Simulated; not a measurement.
# O6Bi2Ag2, PBE with spin-orbit coupling: a self-consistent calculation at fixed positions

Program: an electronic-structure code (development build), plane waves with its own PAW datasets. The cell matches entry 1509237 of the Crystallography Open Database, at 1.049 times its volume per atom.

## Input

Lengths are in Å, energies in eV and positions fractional. Keys for the starting density, mixing and convergence are left out.

```yaml
crystal:
  lattice:
    - [5.732484, 0.0, 0.0]
    - [-2.866242, 4.964478, 0.0]
    - [0.0, -3.309648, 5.459803]
  atoms:
    - { symbol: O, position: [0.5375, 0.479, 0.7815] }
    - { symbol: O, position: [0.3025, 0.84, 0.7815] }
    - { symbol: O, position: [0.9415, 0.244, 0.7815] }
    - { symbol: O, position: [0.4625, 0.521, 0.2185] }
    - { symbol: O, position: [0.6975, 0.16, 0.2185] }
    - { symbol: O, position: [0.0585, 0.756, 0.2185] }
    - { symbol: Bi, position: [0.3404, 0.6808, 0.0212] }
    - { symbol: Bi, position: [0.6596, 0.3192, 0.9788] }
    - { symbol: Ag, position: [0.1312, 0.2624, 0.3936] }
    - { symbol: Ag, position: [0.8688, 0.7376, 0.6064] }
kpoints:
  mp_grid: { grid: [4, 4, 4], shift: [0.0, 0.0, 0.5] }
magnetization:
  noncollinear: true
  spin_orbit: true
scf:
  occupations: { method: fermi_dirac, width: 0.0191 }
hamiltonian:
  pseudopotentials: { kind: paw_fr }
  xc: pbe
basis:
  ecutwfc: 420
```

## Result

- Free energy: -43457.1352 eV per cell, -4345.7135 eV per atom (its zero depends on the PAW datasets)
- Energy extrapolated to zero smearing: -43457.1330 eV per cell
- Valence electrons: 104
- k-points at the start of the run: 64 (the crystal's symmetry wasn't imposed)
- Spin: spinor wavefunctions, with every site's spin moment under 0.01 μB

Electrons near each atom are the smooth valence density's integral over a sphere (radii in Å: O 0.95, Bi 1.40, Ag 1.40). The spheres may overlap, only waves up to 11 Å⁻¹ are summed, and the values aren't ionic charges.

| Atom | Electrons |
|---|---|
| O 1 | 5.59 |
| O 2 | 5.59 |
| O 3 | 5.59 |
| O 4 | 5.59 |
| O 5 | 5.59 |
| O 6 | 5.59 |
| Bi 7 | 13.03 |
| Bi 8 | 13.03 |
| Ag 9 | 17.79 |
| Ag 10 | 17.79 |

Long-wave Fourier components of the smooth valence density, as its integral over the cell times exp(-iG·r), in electrons:

| h k l | d, Å | Re | Im |
|---|---|---|---|
| 0 0 1 | 5.460 | 3.89 | 0.00 |
| 1 0 0 | 4.751 | 5.82 | 0.00 |
| 1 -1 0 | 4.751 | 5.82 | 0.00 |
| 0 1 -1 | 4.751 | 5.82 | 0.00 |
| 0 1 0 | 4.245 | -15.4 | 0.00 |
| 1 0 -1 | 4.245 | -15.4 | 0.00 |
| 1 -1 1 | 4.245 | -15.4 | 0.00 |
| 1 0 1 | 3.159 | -33.9 | 0.00 |
| 1 -1 -1 | 3.159 | -33.9 | 0.00 |
| 0 1 -2 | 3.159 | -33.9 | 0.00 |
| 1 1 -1 | 2.866 | 27.4 | 0.00 |
| 1 -2 1 | 2.866 | 27.4 | 0.00 |
| 2 -1 0 | 2.866 | 27.4 | 0.00 |
| 0 1 1 | 2.734 | -15.7 | 0.00 |

This state isn't known to be the ground state.
